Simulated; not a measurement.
# PtZnB2Ni4O6, LDA: a self-consistent calculation at fixed positions

Program: an electronic-structure code (development build), plane waves with its own PAW datasets. The cell is a stack of two films. It was generated, and needn't be a real material.

## Input

Lengths are in Å, energies in eV and positions fractional. Keys for the starting density, mixing and convergence are left out.

```yaml
crystal:
  lattice:
    - [3.429452, -0.008891, -0.099957]
    - [0.008753, -3.301317, -0.027838]
    - [-0.367991, 0.104097, 12.475873]
  atoms:
    - { symbol: Pt, position: [0.484413, 0.168868, 0.060457] }
    - { symbol: Zn, position: [0.968326, 0.66611, 0.168711] }
    - { symbol: B, position: [0.763637, 0.322248, 0.94253] }
    - { symbol: B, position: [0.229323, 0.549797, 0.583599] }
    - { symbol: Ni, position: [0.225553, 0.726282, 0.826174] }
    - { symbol: Ni, position: [0.217336, 0.749839, 0.327043] }
    - { symbol: Ni, position: [0.718533, 0.104398, 0.689436] }
    - { symbol: Ni, position: [0.738687, 0.068422, 0.458699] }
    - { symbol: O, position: [0.221521, 0.380048, 0.937324] }
    - { symbol: O, position: [0.720618, 0.499285, 0.571785] }
    - { symbol: O, position: [0.739716, 0.794334, 0.827517] }
    - { symbol: O, position: [0.728428, 0.778074, 0.325943] }
    - { symbol: O, position: [0.247677, 0.061945, 0.684466] }
    - { symbol: O, position: [0.23235, 0.083911, 0.477074] }
kpoints:
  mp_grid: { grid: [5, 5, 2], shift: [0.0, 0.5, 0.5] }
magnetization:
  spin_polarized: false
scf:
  occupations: { method: fermi_dirac }
  lower_state_search: "off"
hamiltonian:
  pseudopotentials: { kind: paw }
  xc: lda
basis:
  ecutwfc: 420
```

## Result

- Free energy: -42201.2675 eV per cell, -3014.3763 eV per atom (its zero depends on the PAW datasets)
- Energy extrapolated to zero smearing: -42201.1385 eV per cell
- Valence electrons: 144
- k-points at the start of the run: 25
- Spin: not polarised

Electrons near each atom are the smooth valence density's integral over a sphere (radii in Å: Pt 1.40, Zn 1.40, B 1.15, Ni 1.38, O 0.95). The spheres may overlap, only waves up to 11 Å⁻¹ are summed, and the values aren't ionic charges.

| Atom | Electrons |
|---|---|
| Pt 1 | 17.45 |
| Zn 2 | 11.50 |
| B 3 | 3.11 |
| B 4 | 2.48 |
| Ni 5 | 19.18 |
| Ni 6 | 18.96 |
| Ni 7 | 19.14 |
| Ni 8 | 19.13 |
| O 9 | 5.87 |
| O 10 | 5.69 |
| O 11 | 5.77 |
| O 12 | 5.80 |
| O 13 | 5.82 |
| O 14 | 5.78 |

Long-wave Fourier components of the smooth valence density, as its integral over the cell times exp(-iG·r), in electrons:

| h k l | d, Å | Re | Im |
|---|---|---|---|
| 0 0 1 | 12.459 | -9.57 | 6.96 |
| 0 0 2 | 6.229 | -5.36 | 9.73 |
| 0 0 3 | 4.153 | 0.92 | -20.1 |
| 1 0 0 | 3.425 | -2.00 | 0.94 |
| 1 0 -1 | 3.353 | 0.58 | -12.5 |
| 0 1 0 | 3.301 | 23.8 | 11.9 |
| 1 0 1 | 3.254 | -8.26 | -24.0 |
| 0 1 -1 | 3.204 | -30.2 | -4.89 |
| 0 1 1 | 3.178 | -5.95 | 8.40 |
| 0 0 4 | 3.115 | -6.24 | -5.00 |
| 1 0 -2 | 3.078 | -33.9 | 3.42 |
| 0 1 -2 | 2.937 | 33.5 | -31.5 |
| 1 0 2 | 2.930 | 8.15 | 15.8 |
| 0 1 2 | 2.897 | -25.1 | -34.2 |

This state isn't known to be the ground state.
